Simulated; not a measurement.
# ZnPrCaN2, PBE: a self-consistent calculation at fixed positions

Program: an electronic-structure code (development build), plane waves with its own PAW datasets. The cell is a crystal's, with a point defect. It was generated, and needn't be a real material.

## Input

Lengths are in Å, energies in eV and positions fractional. Keys for the starting density, mixing and convergence are left out.

```yaml
crystal:
  lattice:
    - [0.002619, 3.551224, 0.027333]
    - [3.568532, 0.002619, -0.011722]
    - [1.806279, 1.728647, -6.314169]
  atoms:
    - { symbol: Zn, position: [0.999478, 0.988643, 0.997352] }
    - { symbol: Pr, position: [0.337484, 0.327979, 0.325689], spin: 2.0 }
    - { symbol: Ca, position: [0.665142, 0.656627, 0.676192] }
    - { symbol: "N", position: [0.155042, 0.144051, 0.708851] }
    - { symbol: "N", position: [0.841832, 0.860286, 0.29286] }
kpoints:
  mp_grid: { grid: [5, 5, 3], shift: [0.5, 0.0, 0.5] }
magnetization:
  spin_polarized: true
scf:
  occupations: { method: fermi_dirac }
hamiltonian:
  pseudopotentials: { kind: paw }
  xc: pbe
basis:
  ecutwfc: 420
```

## Result

- Free energy: -12842.4216 eV per cell, -2568.4843 eV per atom (its zero depends on the PAW datasets)
- Energy extrapolated to zero smearing: -12842.3245 eV per cell
- Valence electrons: 45
- k-points at the start of the run: 38
- Spin: collinear
- Total spin moment of the cell: about 2.6 μB

Electrons near each atom are the smooth valence density's integral over a sphere (radii in Å: Zn 1.40, Pr 1.40, Ca 1.40, N 1.02). The spheres may overlap, only waves up to 11 Å⁻¹ are summed, and the values aren't ionic charges. The spin moments are the program's own, from other spheres that don't overlap.

| Atom | Electrons | Spin moment, μB |
|---|---|---|
| Zn 1 | 11.94 | 0.01 |
| Pr 2 | 10.60 | 1.90 |
| Ca 3 | 8.66 | 0.03 |
| N 4 | 4.84 | 0.01 |
| N 5 | 4.88 | -0.06 |

Long-wave Fourier components of the smooth valence density, as its integral over the cell times exp(-iG·r), in electrons:

| h k l | d, Å | Re | Im |
|---|---|---|---|
| 0 0 1 | 6.321 | -0.19 | -1.48 |
| 0 1 1 | 3.440 | 6.53 | 0.79 |
| 1 0 0 | 3.432 | 6.54 | -0.25 |
| 0 1 0 | 3.428 | 7.16 | -0.12 |
| 1 0 1 | 3.405 | 7.16 | 0.65 |
| 0 0 2 | 3.161 | -4.83 | 0.53 |
| 1 0 -1 | 2.736 | 11.9 | -0.21 |
| 0 1 2 | 2.732 | 11.9 | 1.32 |
| 0 1 -1 | 2.715 | 12.0 | 1.05 |
| 1 0 2 | 2.695 | 12.1 | 0.06 |
| 1 1 1 | 2.519 | 22.3 | 0.93 |
| 1 -1 0 | 2.515 | 22.3 | -0.87 |
| 1 -1 -1 | 2.349 | 1.57 | -1.14 |
| 1 1 0 | 2.345 | 1.73 | -0.27 |

This state isn't known to be the ground state. An open f shell has many self-consistent states, and a run often ends in a higher one.
